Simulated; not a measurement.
# ThB6, a composed functional: a self-consistent calculation at fixed positions

Program: an electronic-structure code (development build), plane waves with its own PAW datasets. The cell is strained, with displaced atoms. It was generated, and needn't be a real material.

## Input

Lengths are in Å, energies in eV and positions fractional. Keys for the starting density, mixing and convergence are left out.

```yaml
crystal:
  lattice:
    - [3.963975, -0.025024, -0.034844]
    - [-0.025024, 4.190897, -0.013546]
    - [-0.034844, -0.013546, 4.318792]
  atoms:
    - { symbol: Th, position: [0.492903, 0.522129, 0.496533] }
    - { symbol: B, position: [0.281588, 0.992584, 0.997319] }
    - { symbol: B, position: [0.965359, 0.307852, 0.983395] }
    - { symbol: B, position: [0.693358, 0.997436, 0.99938] }
    - { symbol: B, position: [0.038051, 0.697755, 0.993312] }
    - { symbol: B, position: [0.010774, 0.983872, 0.262658] }
    - { symbol: B, position: [0.00766, 0.025434, 0.708539] }
kpoints:
  mp_grid: { grid: [5, 4, 4], shift: [0.0, 0.5, 0.5] }
magnetization:
  spin_polarized: false
scf:
  occupations: { method: fermi_dirac }
  lower_state_search: "off"
hamiltonian:
  pseudopotentials: { kind: paw }
  xc: { exchange: { slater: 0.19, pbe: 0.81 }, correlation: lda }
basis:
  ecutwfc: 420
```

## Result

- Free energy: -14200.0690 eV per cell, -2028.5813 eV per atom (its zero depends on the PAW datasets)
- Energy extrapolated to zero smearing: -14200.0345 eV per cell
- Valence electrons: 30
- k-points at the start of the run: 40
- Spin: not polarised

Electrons near each atom are the smooth valence density's integral over a sphere (radii in Å: Th 1.40, B 1.15). The spheres may overlap, only waves up to 11 Å⁻¹ are summed, and the values aren't ionic charges.

| Atom | Electrons |
|---|---|
| Th 1 | 8.55 |
| B 2 | 4.07 |
| B 3 | 3.63 |
| B 4 | 3.69 |
| B 5 | 3.76 |
| B 6 | 3.67 |
| B 7 | 3.49 |

Long-wave Fourier components of the smooth valence density, as its integral over the cell times exp(-iG·r), in electrons:

| h k l | d, Å | Re | Im |
|---|---|---|---|
| 0 0 1 | 4.318 | 1.12 | 0.14 |
| 0 1 0 | 4.191 | 0.49 | 0.96 |
| 1 0 0 | 3.963 | 0.68 | -0.65 |
| 0 1 -1 | 3.017 | 4.84 | -0.33 |
| 0 1 1 | 2.998 | 5.74 | -0.41 |
| 1 0 -1 | 2.945 | 5.18 | -0.15 |
| 1 -1 0 | 2.897 | 3.83 | 0.50 |
| 1 0 1 | 2.896 | 4.92 | 0.27 |
| 1 1 0 | 2.862 | 5.06 | -0.67 |
| 1 -1 -1 | 2.415 | -3.95 | -0.34 |
| 1 1 -1 | 2.404 | -3.61 | 0.32 |
| 1 -1 1 | 2.397 | -4.52 | -0.68 |
| 1 1 1 | 2.367 | -2.78 | 0.05 |
| 0 0 2 | 2.159 | 3.16 | 0.04 |

This state isn't known to be the ground state.
